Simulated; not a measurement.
# Ca2Ti2N4, PBEsol with spin-orbit coupling: a self-consistent calculation at fixed positions

Program: an electronic-structure code (development build), plane waves with its own PAW datasets. The cell matches entry 4002732 of the Crystallography Open Database, at 1.036 times its volume per atom.

## Input

Lengths are in Å, energies in eV and positions fractional. Keys for the starting density, mixing and convergence are left out.

```yaml
crystal:
  lattice:
    - [3.982487, 0.0, 0.0]
    - [0.0, 3.655309, 0.0]
    - [0.0, 0.0, 7.630208]
  atoms:
    - { symbol: Ca, position: [0.25, 0.75, 0.849] }
    - { symbol: Ca, position: [0.75, 0.25, 0.151] }
    - { symbol: Ti, position: [0.25, 0.75, 0.414], spin: 1, spin_axis: [0.0, 0.0, 1.0] }
    - { symbol: Ti, position: [0.75, 0.25, 0.586], spin: 1, spin_axis: [0.0, 0.0, 1.0] }
    - { symbol: "N", position: [0.25, 0.25, 0.5255] }
    - { symbol: "N", position: [0.75, 0.75, 0.4745] }
    - { symbol: "N", position: [0.25, 0.75, 0.1632] }
    - { symbol: "N", position: [0.75, 0.25, 0.8368] }
kpoints:
  mp_grid: { grid: [5, 5, 3], shift: [0.5, 0.5, 0.0] }
magnetization:
  noncollinear: true
  spin_orbit: true
scf:
  occupations: { method: fermi_dirac }
hamiltonian:
  pseudopotentials: { kind: paw_fr }
  xc: pbesol
basis:
  ecutwfc: 420
```

## Result

- Free energy: -10061.2934 eV per cell, -1257.6617 eV per atom (its zero depends on the PAW datasets)
- Energy extrapolated to zero smearing: -10061.2931 eV per cell
- Valence electrons: 64
- k-points at the start of the run: 18
- Spin: spinor wavefunctions, with every site's spin moment under 0.01 μB

Electrons near each atom are the smooth valence density's integral over a sphere (radii in Å: Ca 1.40, Ti 1.40, N 1.02). The spheres may overlap, only waves up to 11 Å⁻¹ are summed, and the values aren't ionic charges.

| Atom | Electrons |
|---|---|
| Ca 1 | 8.48 |
| Ca 2 | 8.48 |
| Ti 3 | 11.86 |
| Ti 4 | 11.86 |
| N 5 | 4.98 |
| N 6 | 4.98 |
| N 7 | 4.75 |
| N 8 | 4.75 |

Long-wave Fourier components of the smooth valence density, as its integral over the cell times exp(-iG·r), in electrons:

| h k l | d, Å | Re | Im |
|---|---|---|---|
| 0 0 1 | 7.630 | -12.7 | 0.00 |
| 0 0 2 | 3.815 | 7.57 | 0.00 |
| 1 0 1 | 3.530 | -3.58 | 0.00 |
| 1 0 -1 | 3.530 | 3.58 | 0.00 |
| 0 1 1 | 3.297 | 5.83 | 0.00 |
| 0 1 -1 | 3.297 | -5.83 | 0.00 |
| 1 0 2 | 2.755 | 14.1 | 0.00 |
| 1 0 -2 | 2.755 | -14.1 | 0.00 |
| 1 1 0 | 2.693 | 23.4 | 0.00 |
| 1 -1 0 | 2.693 | -23.4 | 0.00 |
| 0 1 2 | 2.639 | -17.6 | 0.00 |
| 0 1 -2 | 2.639 | 17.6 | 0.00 |
| 0 0 3 | 2.543 | -19.9 | 0.00 |
| 1 1 1 | 2.539 | 3.76 | 0.00 |

This state isn't known to be the ground state.
